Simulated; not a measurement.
# Mn4V2Ga2, PBE +U: a self-consistent calculation at fixed positions

Program: an electronic-structure code (development build), plane waves with its own PAW datasets. The cell matches entry 1523348 of the Crystallography Open Database, at 0.970 times its volume per atom.

## Input

Lengths are in Å, energies in eV and positions fractional. Keys for the starting density, mixing and convergence are left out.

```yaml
crystal:
  lattice:
    - [0.0, 3.01656115, 3.01656115]
    - [3.01656115, 0.0, 3.01656115]
    - [6.03312231, 6.03312231, 0.0]
  atoms:
    - { symbol: Mn, position: [0.25, 0.25, 0.125] }
    - { symbol: Mn, position: [0.25, 0.25, 0.625] }
    - { symbol: Mn, position: [0.75, 0.75, 0.375] }
    - { symbol: Mn, position: [0.75, 0.75, 0.875] }
    - { symbol: V, position: [0.5, 0.5, 0.25] }
    - { symbol: V, position: [0.5, 0.5, 0.75] }
    - { symbol: Ga, position: [0.0, 0.0, 0.0] }
    - { symbol: Ga, position: [0.0, 0.0, 0.5] }
kpoints:
  mp_grid: { grid: [5, 5, 3], shift: [0.0, 0.0, 0.0] }
magnetization:
  spin_polarized: false
scf:
  occupations: { method: fermi_dirac }
hamiltonian:
  pseudopotentials: { kind: paw }
  xc: pbe
  hubbard:
    projectors: all-electron-ortho-atomic
    sites:
      - { species: Mn, l: d, u_eff: 3.71 }
      - { species: V, l: d, u_eff: 2.72 }
basis:
  ecutwfc: 420
```

## Result

- Free energy: -28963.9317 eV per cell, -3620.4915 eV per atom (its zero depends on the PAW datasets)
- Energy extrapolated to zero smearing: -28963.7809 eV per cell
- Valence electrons: 112
- k-points at the start of the run: 38 (the crystal's symmetry wasn't imposed)
- Spin: not polarised

Electrons near each atom are the smooth valence density's integral over a sphere (radii in Å: Mn 1.40, V 1.40, Ga 1.40). The spheres may overlap, only waves up to 11 Å⁻¹ are summed, and the values aren't ionic charges.

| Atom | Electrons |
|---|---|
| Mn 1 | 14.69 |
| Mn 2 | 14.69 |
| Mn 3 | 14.69 |
| Mn 4 | 14.69 |
| V 5 | 12.24 |
| V 6 | 12.24 |
| Ga 7 | 12.38 |
| Ga 8 | 12.38 |

Eigenvalues of the Hubbard occupation matrices (for one spin):

- Mn 1 3d: 0.30 0.30 0.76 0.81 0.82
- Mn 2 3d: 0.29 0.29 0.79 0.80 0.81
- Mn 3 3d: 0.30 0.30 0.76 0.81 0.82
- Mn 4 3d: 0.29 0.29 0.79 0.80 0.81
- V 5 3d: 0.19 0.20 0.48 0.51 0.54
- V 6 3d: 0.19 0.21 0.48 0.50 0.54

Long-wave Fourier components of the smooth valence density, as the integral over the cell of the density times exp(-iG·r), in electrons:

| h k l | d, Å | Re | Im |
|---|---|---|---|
| 0 0 2 | 3.483 | 1.28 | 0.00 |
| 1 1 2 | 3.483 | 1.28 | 0.00 |
| 0 1 0 | 3.483 | 1.27 | 0.00 |
| 1 0 0 | 3.483 | 1.27 | 0.00 |
| 0 1 2 | 3.017 | -6.95 | 0.00 |
| 1 0 2 | 3.017 | -6.95 | 0.00 |
| 1 1 0 | 3.017 | -6.98 | 0.00 |
| 0 0 3 | 2.322 | 0.00 | 0.02 |
| 1 1 -1 | 2.322 | 0.00 | 0.04 |
| 1 1 4 | 2.133 | 58.5 | 0.00 |
| 0 1 -2 | 2.133 | 58.5 | 0.00 |
| 1 0 -2 | 2.133 | 58.5 | 0.00 |
| 1 2 2 | 2.133 | 58.5 | 0.00 |
| 1 -1 0 | 2.133 | 58.5 | 0.00 |

This state isn't known to be the ground state. Spin polarisation was switched off, and a magnetic state may lie much lower.
